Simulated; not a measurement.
# TbLa2I2SO4Zn, a composed functional: a self-consistent calculation at fixed positions

Program: an electronic-structure code (development build), plane waves with its own PAW datasets. The cell is a stack of two films. It was generated, and needn't be a real material.

## Input

Lengths are in Å, energies in eV and positions fractional. Keys for the starting density, mixing and convergence are left out.

```yaml
crystal:
  lattice:
    - [4.798561, -0.228216, 0.069924]
    - [2.59692, -4.315085, 0.048021]
    - [0.218614, -0.047146, 15.134135]
  atoms:
    - { symbol: Tb, position: [0.963788, 0.890322, 0.044142] }
    - { symbol: La, position: [0.307855, 0.217915, 0.15854] }
    - { symbol: La, position: [0.29435, 0.216908, 0.603898] }
    - { symbol: I, position: [0.606628, 0.567669, 0.277139] }
    - { symbol: I, position: [0.955929, 0.898604, 0.471674] }
    - { symbol: S, position: [0.194322, 0.296716, 0.911959] }
    - { symbol: O, position: [0.037861, 0.13805, 0.876926] }
    - { symbol: O, position: [0.540895, 0.140675, 0.879786] }
    - { symbol: O, position: [0.869731, 0.977241, 0.717688] }
    - { symbol: O, position: [0.033832, 0.641992, 0.874823] }
    - { symbol: Zn, position: [0.873329, 0.966791, 0.833745] }
kpoints:
  mp_grid: { grid: [5, 4, 2], shift: [0.5, 0.5, 0.0] }
magnetization:
  spin_polarized: false
scf:
  occupations: { method: fermi_dirac }
  lower_state_search: standard
hamiltonian:
  pseudopotentials: { kind: paw }
  xc: { exchange: r2scan, correlation: pbe }
basis:
  ecutwfc: 500
```

## Result

- Free energy: -44032.3859 eV per cell, -4002.9442 eV per atom (its zero depends on the PAW datasets)
- Energy extrapolated to zero smearing: -44032.2018 eV per cell
- Valence electrons: 117
- k-points at the start of the run: 20
- Spin: not polarised

Electrons near each atom are the smooth valence density's integral over a sphere (radii in Å: Tb 1.40, La 1.40, I 1.40, S 1.32, O 0.95, Zn 1.40). The spheres may overlap, only waves up to 11 Å⁻¹ are summed, and the values aren't ionic charges.

| Atom | Electrons |
|---|---|
| Tb 1 | 16.77 |
| La 2 | 8.24 |
| La 3 | 7.99 |
| I 4 | 15.12 |
| I 5 | 15.10 |
| S 6 | 8.63 |
| O 7 | 6.19 |
| O 8 | 6.37 |
| O 9 | 5.62 |
| O 10 | 6.23 |
| Zn 11 | 16.37 |

Long-wave Fourier components of the smooth valence density, as its integral over the cell times exp(-iG·r), in electrons:

| h k l | d, Å | Re | Im |
|---|---|---|---|
| 0 0 1 | 15.129 | 18.5 | 4.62 |
| 0 0 2 | 7.565 | 4.92 | 13.8 |
| 0 0 3 | 5.043 | -17.8 | 10.6 |
| 1 1 0 | 4.332 | 12.7 | 29.0 |
| 1 1 1 | 4.196 | -22.0 | 5.42 |
| 0 1 0 | 4.187 | 29.1 | 5.48 |
| 1 1 -1 | 4.134 | 18.7 | 13.1 |
| 0 1 1 | 4.040 | 16.5 | 18.1 |
| 0 1 -1 | 4.031 | -2.21 | -24.5 |
| 1 0 0 | 3.993 | 28.5 | 10.0 |
| 1 0 1 | 3.882 | 10.4 | 16.9 |
| 1 0 -1 | 3.840 | 9.31 | -18.7 |
| 1 1 2 | 3.805 | 0.12 | 28.5 |
| 0 0 4 | 3.782 | -2.09 | -11.3 |

This state isn't known to be the ground state.
